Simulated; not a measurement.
# K2OsCl6, LDA: a self-consistent calculation at fixed positions

Program: an electronic-structure code (development build), plane waves with its own PAW datasets. The cell is strained, with displaced atoms. It was generated, and needn't be a real material. It carries a charge of +1 e.

## Input

Lengths are in Å, energies in eV and positions fractional. Keys for the starting density, mixing and convergence are left out.

```yaml
crystal:
  lattice:
    - [-0.051572, 4.925198, 4.745776]
    - [4.640885, -0.038926, 4.73313]
    - [4.771516, 5.043183, -0.169557]
  atoms:
    - { symbol: K, position: [0.263291, 0.252698, 0.250356] }
    - { symbol: K, position: [0.740052, 0.758292, 0.780588] }
    - { symbol: Os, position: [0.01563, 0.007898, 0.002042] }
    - { symbol: Cl, position: [0.763864, 0.259162, 0.23079] }
    - { symbol: Cl, position: [0.287452, 0.737842, 0.255028] }
    - { symbol: Cl, position: [0.230315, 0.785415, 0.763775] }
    - { symbol: Cl, position: [0.752461, 0.276978, 0.739274] }
    - { symbol: Cl, position: [0.235389, 0.219411, 0.780721] }
    - { symbol: Cl, position: [0.733156, 0.761253, 0.251589] }
kpoints:
  mp_grid: { grid: [3, 3, 3], shift: [0.0, 0.5, 0.0] }
magnetization:
  spin_polarized: false
scf:
  occupations: { method: fermi_dirac }
  lower_state_search: "off"
hamiltonian:
  pseudopotentials: { kind: paw }
  xc: lda
total_charge: 1
basis:
  ecutwfc: 420
```

## Result

- Free energy: -20388.1304 eV per cell, -2265.3478 eV per atom (its zero depends on the PAW datasets)
- Energy extrapolated to zero smearing: -20387.9698 eV per cell
- Valence electrons: 75
- k-points at the start of the run: 14
- Spin: not polarised

Electrons near each atom are the smooth valence density's integral over a sphere (radii in Å: K 1.40, Os 1.40, Cl 1.28). The spheres may overlap, only waves up to 11 Å⁻¹ are summed, and the values aren't ionic charges.

| Atom | Electrons |
|---|---|
| K 1 | 7.78 |
| K 2 | 7.78 |
| Os 3 | 14.90 |
| Cl 4 | 6.17 |
| Cl 5 | 6.04 |
| Cl 6 | 6.24 |
| Cl 7 | 6.04 |
| Cl 8 | 6.36 |
| Cl 9 | 6.07 |

Long-wave Fourier components of the smooth valence density, as the integral over the cell of the density times exp(-iG·r), in electrons:

| h k l | d, Å | Re | Im |
|---|---|---|---|
| 0 0 1 | 5.761 | 16.4 | -0.49 |
| 1 0 0 | 5.583 | 11.9 | -0.97 |
| 0 1 0 | 5.553 | 14.4 | -0.57 |
| 1 1 1 | 5.497 | 13.2 | -1.92 |
| 1 0 1 | 5.001 | 9.51 | 1.61 |
| 1 1 0 | 4.820 | 9.22 | -6.02 |
| 0 1 1 | 4.729 | 9.70 | 1.54 |
| 0 1 -1 | 3.526 | 13.5 | -1.76 |
| 1 1 2 | 3.463 | 12.8 | -2.94 |
| 1 0 -1 | 3.441 | 13.1 | -2.72 |
| 2 1 1 | 3.417 | 12.9 | -4.04 |
| 1 -1 0 | 3.410 | 13.3 | -0.55 |
| 1 2 1 | 3.314 | 12.7 | -4.57 |
| 1 0 2 | 3.041 | 11.3 | -1.09 |

This state isn't known to be the ground state.
